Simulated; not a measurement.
# IBi2O4Yb, a composed functional: a self-consistent calculation at fixed positions

Program: an electronic-structure code (development build), plane waves with its own PAW datasets. The cell is a known structure type with other elements put in, then strained and with its atoms displaced. It was generated, and needn't be a real material.

## Input

Lengths are in Å, energies in eV and positions fractional. Keys for the starting density, mixing and convergence are left out.

```yaml
crystal:
  lattice:
    - [4.098066, -0.000688, 0.000745]
    - [-0.000688, 4.097596, -0.002217]
    - [0.001724, -0.00513, 9.47777]
  atoms:
    - { symbol: I, position: [0.003507, 0.996016, 0.493531] }
    - { symbol: Bi, position: [0.494975, 0.482128, 0.723662] }
    - { symbol: Bi, position: [0.486172, 0.504161, 0.28169] }
    - { symbol: O, position: [0.508077, 0.999756, 0.846892] }
    - { symbol: O, position: [0.006021, 0.5112, 0.849298] }
    - { symbol: O, position: [0.493308, 0.014678, 0.149981] }
    - { symbol: O, position: [0.99184, 0.521355, 0.152083] }
    - { symbol: Yb, position: [0.989997, 0.013204, 0.998595] }
kpoints:
  mp_grid: { grid: [5, 5, 2], shift: [0.5, 0.5, 0.5] }
magnetization:
  spin_polarized: false
scf:
  occupations: { method: fermi_dirac }
  lower_state_search: "off"
hamiltonian:
  pseudopotentials: { kind: paw }
  xc: { exchange: { rpw86: 0.71, slater: 0.29 }, correlation: lyp }
basis:
  ecutwfc: 420
```

## Result

- Free energy: -48139.9592 eV per cell, -6017.4949 eV per atom (its zero depends on the PAW datasets)
- Energy extrapolated to zero smearing: -48139.8264 eV per cell
- Valence electrons: 95
- k-points at the start of the run: 25
- Spin: not polarised

Electrons near each atom are the smooth valence density's integral over a sphere (radii in Å: I 1.40, Bi 1.40, O 0.95, Yb 1.40). The spheres may overlap, only waves up to 11 Å⁻¹ are summed, and the values aren't ionic charges.

| Atom | Electrons |
|---|---|
| I 1 | 15.13 |
| Bi 2 | 12.57 |
| Bi 3 | 12.55 |
| O 4 | 5.57 |
| O 5 | 5.57 |
| O 6 | 5.55 |
| O 7 | 5.55 |
| Yb 8 | 21.79 |

Long-wave Fourier components of the smooth valence density, as its integral over the cell times exp(-iG·r), in electrons:

| h k l | d, Å | Re | Im |
|---|---|---|---|
| 0 0 1 | 9.478 | 15.5 | -0.34 |
| 0 0 2 | 4.739 | 5.64 | 2.09 |
| 1 0 0 | 4.098 | 11.4 | -0.17 |
| 0 1 0 | 4.098 | 11.4 | -1.52 |
| 0 1 -1 | 3.763 | 8.63 | -1.12 |
| 1 0 1 | 3.762 | 9.29 | 1.19 |
| 1 0 -1 | 3.761 | 10.4 | 2.17 |
| 0 1 1 | 3.760 | 11.0 | -1.61 |
| 0 0 3 | 3.159 | -2.96 | -1.43 |
| 0 1 -2 | 3.101 | 42.4 | -1.19 |
| 1 0 2 | 3.100 | 42.2 | 2.37 |
| 1 0 -2 | 3.099 | 41.8 | 0.90 |
| 0 1 2 | 3.098 | 41.4 | -0.13 |
| 1 -1 0 | 2.898 | 23.1 | 0.79 |

This state isn't known to be the ground state.
